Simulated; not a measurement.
# OC, a composed functional: a self-consistent calculation at fixed positions

Program: an electronic-structure code (development build), plane waves with its own PAW datasets. The system is an isolated atom, molecule or cluster in a periodic box.

## Input

Lengths are in Å, energies in eV and positions fractional. Keys for the starting density, mixing and convergence are left out.

```yaml
crystal:
  lattice:
    - [11.510803, 0.0, 0.0]
    - [0.0, 11.415462, 0.0]
    - [0.0, 0.0, 11.190242]
  atoms:
    - { symbol: O, position: [0.476266777, 0.470723412, 0.537472465] }
    - { symbol: C, position: [0.523733223, 0.529276588, 0.462527535], spin: 2.0 }
kpoints:
  mp_grid: { grid: [1, 1, 1], shift: [0, 0, 0] }
magnetization:
  spin_polarized: true
scf:
  occupations: { method: fermi_dirac, width: 0.0133 }
hamiltonian:
  pseudopotentials: { kind: paw }
  xc:
    exchange: pbe
    correlation: pbe
    exx: [{ coeff: 0.251, omega: 0.502 }, { coeff: 0.053 }]
basis:
  ecutwfc: 420
```

## Result

- Free energy: -815.9248 eV per cell, -407.9624 eV per atom (its zero depends on the PAW datasets)
- Valence electrons: 10
- k-points at the start of the run: 1
- Spin: collinear, with every site's spin moment under 0.01 μB

Electrons near each atom are the smooth valence density's integral over a sphere (radii in Å: O 0.95, C 1.06). The spheres may overlap, only waves up to 11 Å⁻¹ are summed, and the values aren't ionic charges.

| Atom | Electrons |
|---|---|
| O 1 | 5.87 |
| C 2 | 4.33 |

Long-wave Fourier components of the smooth valence density, as its integral over the cell times exp(-iG·r), in electrons:

| h k l | d, Å | Re | Im |
|---|---|---|---|
| 1 0 0 | 11.511 | -9.57 | -0.31 |
| 0 1 0 | 11.415 | -9.51 | -0.38 |
| 0 0 1 | 11.190 | -9.38 | 0.49 |
| 1 1 0 | 8.105 | 8.82 | 0.69 |
| 1 -1 0 | 8.105 | 9.38 | -0.07 |
| 1 0 1 | 8.024 | 9.33 | -0.18 |
| 1 0 -1 | 8.024 | 8.62 | 0.80 |
| 0 1 1 | 7.991 | 9.36 | -0.11 |
| 0 1 -1 | 7.991 | 8.48 | 0.87 |
| 1 1 1 | 6.564 | -9.04 | -0.20 |
| 1 1 -1 | 6.564 | -7.52 | -1.18 |
| 1 -1 1 | 6.564 | -8.72 | 0.56 |
| 1 -1 -1 | 6.564 | -8.89 | -0.42 |
| 2 0 0 | 5.755 | 8.41 | 0.62 |

This state isn't known to be the ground state.
